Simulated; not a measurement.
# AuLi2Sb, PBE: a self-consistent calculation at fixed positions

Program: an electronic-structure code (development build), plane waves with its own PAW datasets. The cell is strained, with displaced atoms. It was generated, and needn't be a real material.

## Input

Lengths are in Å, energies in eV and positions fractional. Keys for the starting density, mixing and convergence are left out.

```yaml
crystal:
  lattice:
    - [0.023534, 3.315118, 3.224978]
    - [3.241593, 0.032565, 3.215946]
    - [3.239635, 3.304129, 0.034523]
  atoms:
    - { symbol: Au, position: [0.785134, 0.681226, 0.749545] }
    - { symbol: Li, position: [0.535232, 0.504353, 0.54625] }
    - { symbol: Sb, position: [0.038055, 0.043263, 0.930773] }
    - { symbol: Li, position: [0.240876, 0.256526, 0.255289] }
kpoints:
  mp_grid: { grid: [5, 5, 5], shift: [0.0, 0.0, 0.0] }
magnetization:
  spin_polarized: false
scf:
  occupations: { method: fermi_dirac }
  lower_state_search: "off"
hamiltonian:
  pseudopotentials: { kind: paw }
  xc: pbe
basis:
  ecutwfc: 420
```

## Result

- Free energy: -20044.3934 eV per cell, -5011.0984 eV per atom (its zero depends on the PAW datasets)
- Energy extrapolated to zero smearing: -20044.3878 eV per cell
- Valence electrons: 40
- k-points at the start of the run: 63
- Spin: not polarised

Electrons near each atom are the smooth valence density's integral over a sphere (radii in Å: Au 1.40, Li 1.40, Sb 1.40). The spheres may overlap, only waves up to 11 Å⁻¹ are summed, and the values aren't ionic charges.

| Atom | Electrons |
|---|---|
| Au 1 | 18.03 |
| Li 2 | 2.87 |
| Sb 3 | 13.38 |
| Li 4 | 2.81 |

Long-wave Fourier components of the smooth valence density, as the integral over the cell of the density times exp(-iG·r), in electrons:

| h k l | d, Å | Re | Im |
|---|---|---|---|
| 1 1 1 | 3.777 | 11.7 | -11.2 |
| 1 0 0 | 3.741 | 11.3 | 9.36 |
| 0 1 0 | 3.728 | 2.12 | 7.70 |
| 0 0 1 | 3.724 | 7.32 | 16.7 |
| 1 0 1 | 3.293 | -3.20 | 3.61 |
| 0 1 1 | 3.229 | -2.06 | -4.20 |
| 1 1 0 | 3.203 | -3.96 | -7.74 |
| 1 1 2 | 2.313 | 17.6 | 3.01 |
| 2 1 1 | 2.312 | 18.0 | -3.19 |
| 1 -1 0 | 2.298 | 16.9 | -5.26 |
| 1 2 1 | 2.283 | 16.1 | 1.99 |
| 0 1 -1 | 2.281 | 16.0 | -0.33 |
| 1 0 -1 | 2.265 | 16.7 | -5.78 |
| 2 1 2 | 1.990 | 5.05 | 7.42 |

This state isn't known to be the ground state.
